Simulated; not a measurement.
# Al3P3, PBE: a self-consistent calculation at fixed positions

Program: an electronic-structure code (development build), plane waves with its own PAW datasets. The cell is a slab in vacuum. It was generated, and needn't be a real material.

## Input

Lengths are in Å, energies in eV and positions fractional. Keys for the starting density, mixing and convergence are left out.

```yaml
crystal:
  lattice:
    - [3.915918, 0.0, 0.0]
    - [1.947578, -3.18805, 0.0]
    - [0.0, 0.0, 16.570899]
  atoms:
    - { symbol: Al, position: [0.103066, 0.122724, 0.067464] }
    - { symbol: Al, position: [0.497315, 0.433534, 0.260806] }
    - { symbol: Al, position: [0.825666, 0.755881, 0.456487] }
    - { symbol: P, position: [0.462434, 0.430481, 0.123829] }
    - { symbol: P, position: [0.790778, 0.762276, 0.308994] }
    - { symbol: P, position: [0.189417, 0.04976, 0.507925] }
kpoints:
  mp_grid: { grid: [5, 6, 1], shift: [0.0, 0.0, 0.0] }
magnetization:
  spin_polarized: false
scf:
  occupations: { method: fermi_dirac }
  lower_state_search: "off"
hamiltonian:
  pseudopotentials: { kind: paw }
  xc: pbe
basis:
  ecutwfc: 420
```

## Result

- Free energy: -3880.2830 eV per cell, -646.7138 eV per atom (its zero depends on the PAW datasets)
- Energy extrapolated to zero smearing: -3880.2138 eV per cell
- Valence electrons: 24
- k-points at the start of the run: 16
- Spin: not polarised

Electrons near each atom are the smooth valence density's integral over a sphere (radii in Å: Al 1.40, P 1.39). The spheres may overlap, only waves up to 11 Å⁻¹ are summed, and the values aren't ionic charges.

| Atom | Electrons |
|---|---|
| Al 1 | 2.08 |
| Al 2 | 2.49 |
| Al 3 | 2.28 |
| P 4 | 4.74 |
| P 5 | 4.77 |
| P 6 | 4.52 |

Long-wave Fourier components of the smooth valence density, as its integral over the cell times exp(-iG·r), in electrons:

| h k l | d, Å | Re | Im |
|---|---|---|---|
| 0 0 1 | 16.571 | -3.56 | -12.4 |
| 0 0 2 | 8.285 | 2.40 | -2.15 |
| 0 0 3 | 5.524 | -3.30 | -1.78 |
| 0 0 4 | 4.143 | 1.67 | -4.14 |
| 1 0 0 | 3.342 | -0.69 | -0.20 |
| 1 1 0 | 3.332 | -0.10 | -0.10 |
| 0 0 5 | 3.314 | -6.82 | 0.55 |
| 1 0 1 | 3.276 | -0.64 | 1.38 |
| 1 0 -1 | 3.276 | -4.04 | -1.41 |
| 1 1 1 | 3.267 | 4.25 | 2.28 |
| 1 1 -1 | 3.267 | 0.64 | 1.74 |
| 0 1 0 | 3.188 | 0.12 | 0.53 |
| 0 1 1 | 3.131 | -1.84 | -0.04 |
| 0 1 -1 | 3.131 | -3.99 | -3.11 |

This state isn't known to be the ground state.
